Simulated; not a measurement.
# CuEuO2, PBE with spin-orbit coupling: a self-consistent calculation at fixed positions

Program: an electronic-structure code (development build), plane waves with its own PAW datasets. The cell matches entry 9008173 of the Crystallography Open Database, at 0.990 times its volume per atom.

## Input

Lengths are in Å, energies in eV and positions fractional. Keys for the starting density, mixing and convergence are left out.

```yaml
crystal:
  lattice:
    - [1.808898, 3.133102, 0.0]
    - [-1.808898, 3.133102, 0.0]
    - [0.0, -2.088735, 5.670872]
  atoms:
    - { symbol: Cu, position: [0.0, 0.0, 0.0], spin: 1, spin_axis: [-0.31952, -0.87187, -0.37114] }
    - { symbol: Eu, position: [0.5, 0.5, 0.5], spin: 7, spin_axis: [-0.31952, -0.87187, -0.37114] }
    - { symbol: O, position: [0.108, 0.108, 0.324] }
    - { symbol: O, position: [0.892, 0.892, 0.676] }
kpoints:
  mp_grid: { grid: [6, 6, 3], shift: [0.5, 0.5, 0.0] }
magnetization:
  noncollinear: true
  spin_orbit: true
scf:
  occupations: { method: fermi_dirac }
hamiltonian:
  pseudopotentials: { kind: paw_fr }
  xc: pbe
basis:
  ecutwfc: 420
```

## Result

- Free energy: -16539.2865 eV per cell, -4134.8216 eV per atom (its zero depends on the PAW datasets)
- Energy extrapolated to zero smearing: -16539.2234 eV per cell
- Valence electrons: 48
- k-points at the start of the run: 54
- Spin: spinor wavefunctions
- Total spin moment of the cell: about (0.0, 0.0, -6.0) μB

Electrons near each atom are the smooth valence density's integral over a sphere (radii in Å: Cu 1.40, Eu 1.40, O 0.95). The spheres may overlap, only waves up to 11 Å⁻¹ are summed, and the values aren't ionic charges. The spin moments are the program's own, under a smooth weight round each atom that overlaps its neighbours', so an atom can show some of a neighbour's spin and they needn't add up to the total.

| Atom | Electrons | Spin moment (x, y, z), μB |
|---|---|---|
| Cu 1 | 18.95 | 0.00, 0.00, 0.09 |
| Eu 2 | 14.86 | 0.00, 0.03, -5.84 |
| O 3 | 5.72 | 0.00, 0.00, -0.06 |
| O 4 | 5.72 | 0.00, 0.00, -0.06 |

Long-wave Fourier components of the smooth valence density, as its integral over the cell times exp(-iG·r), in electrons:

| h k l | d, Å | Re | Im |
|---|---|---|---|
| 0 0 1 | 5.671 | -1.63 | 0.00 |
| 0 1 0 | 3.081 | 12.0 | 0.00 |
| 1 0 0 | 3.081 | 12.0 | 0.00 |
| 1 1 -1 | 3.081 | 12.0 | 0.00 |
| 0 1 -1 | 2.940 | 25.7 | 0.00 |
| 1 0 -1 | 2.940 | 25.7 | 0.00 |
| 1 1 0 | 2.940 | 25.7 | 0.00 |
| 0 0 2 | 2.835 | 18.2 | 0.00 |
| 0 1 1 | 2.522 | 14.2 | 0.00 |
| 1 0 1 | 2.522 | 14.2 | 0.00 |
| 1 1 -2 | 2.522 | 14.2 | 0.00 |
| 0 1 -2 | 2.305 | -1.71 | 0.00 |
| 1 0 -2 | 2.305 | -1.71 | 0.00 |
| 1 1 1 | 2.305 | -1.71 | 0.00 |

This state isn't known to be the ground state.
